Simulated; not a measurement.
# NbN3H9, a composed functional: a self-consistent calculation at fixed positions

Program: an electronic-structure code (development build), plane waves with its own PAW datasets. The system is an isolated atom, molecule or cluster in a periodic box.

## Input

Lengths are in Å, energies in eV and positions fractional. Keys for the starting density, mixing and convergence are left out.

```yaml
crystal:
  lattice:
    - [15.180443, 0.0, 0.0]
    - [0.0, 15.454495, 0.0]
    - [0.0, 0.0, 15.79075]
  atoms:
    - { symbol: Nb, position: [0.516088942, 0.476710206, 0.499275944], spin: 1 }
    - { symbol: "N", position: [0.42366157, 0.409532027, 0.593493813] }
    - { symbol: H, position: [0.371335425, 0.453772459, 0.615925735] }
    - { symbol: H, position: [0.389532192, 0.364750571, 0.557355639] }
    - { symbol: H, position: [0.447780249, 0.380501324, 0.643016574] }
    - { symbol: "N", position: [0.576597373, 0.587131966, 0.579551412] }
    - { symbol: H, position: [0.54006377, 0.627692406, 0.603399724] }
    - { symbol: H, position: [0.621101147, 0.571503779, 0.633166607] }
    - { symbol: H, position: [0.628664575, 0.635249429, 0.538848562] }
    - { symbol: "N", position: [0.433486981, 0.548978705, 0.40073509] }
    - { symbol: H, position: [0.386377411, 0.591505901, 0.424303595] }
    - { symbol: H, position: [0.471654125, 0.584723368, 0.356983426] }
    - { symbol: H, position: [0.40051868, 0.505563364, 0.364679014] }
kpoints:
  mp_grid: { grid: [1, 1, 1], shift: [0.0, 0.0, 0.0] }
magnetization:
  spin_polarized: true
scf:
  occupations: { method: fermi_dirac }
hamiltonian:
  pseudopotentials: { kind: paw }
  xc: { exchange: r2scan, correlation: pbe }
basis:
  ecutwfc: 500
```

## Result

- Free energy: -5858.5018 eV per cell, -450.6540 eV per atom (its zero depends on the PAW datasets)
- Energy extrapolated to zero smearing: -5858.4619 eV per cell
- Valence electrons: 37
- k-points at the start of the run: 1
- Spin: collinear
- Total spin moment of the cell: about 5.0 μB

Electrons near each atom are the smooth valence density's integral over a sphere (radii in Å: Nb 1.40, N 1.02, H 0.66). The spheres may overlap, only waves up to 11 Å⁻¹ are summed, and the values aren't ionic charges. The spin moments are the program's own, from other spheres that don't overlap.

| Atom | Electrons | Spin moment, μB |
|---|---|---|
| Nb 1 | 11.23 | 1.81 |
| N 2 | 5.46 | 0.00 |
| H 3 | 0.82 | 0.01 |
| H 4 | 0.93 | 0.01 |
| H 5 | 1.05 | 0.01 |
| N 6 | 5.33 | 0.00 |
| H 7 | 1.18 | 0.00 |
| H 8 | 0.81 | 0.01 |
| H 9 | 0.64 | 0.03 |
| N 10 | 5.47 | 0.00 |
| H 11 | 0.92 | 0.01 |
| H 12 | 0.89 | 0.01 |
| H 13 | 0.97 | 0.01 |

Long-wave Fourier components of the smooth valence density, as its integral over the cell times exp(-iG·r), in electrons:

| h k l | d, Å | Re | Im |
|---|---|---|---|
| 0 0 1 | 15.791 | -31.9 | 3.43 |
| 0 1 0 | 15.454 | -32.6 | 0.51 |
| 1 0 0 | 15.180 | -33.0 | -1.87 |
| 0 1 1 | 11.045 | 29.9 | -2.57 |
| 0 1 -1 | 11.045 | 26.6 | 2.07 |
| 1 0 1 | 10.944 | 26.8 | -1.65 |
| 1 0 -1 | 10.944 | 30.3 | 3.79 |
| 1 1 0 | 10.830 | 26.4 | 1.49 |
| 1 -1 0 | 10.830 | 32.1 | 1.99 |
| 1 1 1 | 8.931 | -22.9 | -1.77 |
| 1 1 -1 | 8.931 | -23.2 | -0.23 |
| 1 -1 1 | 8.931 | -24.8 | 3.30 |
| 1 -1 -1 | 8.931 | -31.0 | -5.38 |
| 0 0 2 | 7.895 | 19.5 | -5.75 |

This state isn't known to be the ground state.
